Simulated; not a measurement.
# Os2Si2La, PBE: a self-consistent calculation at fixed positions

Program: an electronic-structure code (development build), plane waves with its own PAW datasets. The cell is strained, with displaced atoms. It was generated, and needn't be a real material.

## Input

Lengths are in Å, energies in eV and positions fractional. Keys for the starting density, mixing and convergence are left out.

```yaml
crystal:
  lattice:
    - [0.052945, 4.497905, 0.050202]
    - [4.239155, 0.052945, 0.027994]
    - [2.112517, 2.215289, -5.134353]
  atoms:
    - { symbol: Os, position: [0.754533, 0.246253, 0.505248] }
    - { symbol: Os, position: [0.256044, 0.751324, 0.50379] }
    - { symbol: Si, position: [0.374143, 0.373251, 0.255822] }
    - { symbol: Si, position: [0.639242, 0.632136, 0.745261] }
    - { symbol: La, position: [0.004829, 0.01585, 0.99004] }
kpoints:
  mp_grid: { grid: [4, 5, 4], shift: [0.0, 0.5, 0.5] }
magnetization:
  spin_polarized: false
scf:
  occupations: { method: gaussian, width: 0.0217 }
  lower_state_search: "off"
hamiltonian:
  pseudopotentials: { kind: paw }
  xc: pbe
basis:
  ecutwfc: 420
```

## Result

- Free energy: -30293.5281 eV per cell, -6058.7056 eV per atom (its zero depends on the PAW datasets)
- Energy extrapolated to zero smearing: -30293.5278 eV per cell
- Valence electrons: 51
- k-points at the start of the run: 40
- Spin: not polarised

Electrons near each atom are the smooth valence density's integral over a sphere (radii in Å: Os 1.40, Si 1.40, La 1.40). The spheres may overlap, only waves up to 11 Å⁻¹ are summed, and the values aren't ionic charges.

| Atom | Electrons |
|---|---|
| Os 1 | 14.80 |
| Os 2 | 14.80 |
| Si 3 | 3.60 |
| Si 4 | 3.67 |
| La 5 | 8.17 |

Long-wave Fourier components of the smooth valence density, as its integral over the cell times exp(-iG·r), in electrons:

| h k l | d, Å | Re | Im |
|---|---|---|---|
| 0 0 1 | 5.172 | -19.0 | 1.23 |
| 1 0 0 | 4.158 | 3.32 | -0.06 |
| 1 0 1 | 4.090 | 3.20 | 0.33 |
| 0 1 0 | 3.939 | 3.58 | -0.54 |
| 0 1 1 | 3.904 | 2.90 | -0.16 |
| 1 1 1 | 3.122 | -12.3 | 0.58 |
| 1 -1 0 | 3.048 | -12.1 | 0.99 |
| 1 0 -1 | 2.766 | 4.85 | -0.37 |
| 1 0 2 | 2.707 | 4.44 | 0.24 |
| 1 1 0 | 2.703 | 19.2 | -0.82 |
| 0 1 -1 | 2.691 | 3.95 | -0.55 |
| 0 1 2 | 2.658 | 4.26 | 0.05 |
| 1 1 2 | 2.643 | 18.7 | -1.31 |
| 1 -1 -1 | 2.633 | 18.6 | -0.17 |

This state isn't known to be the ground state.
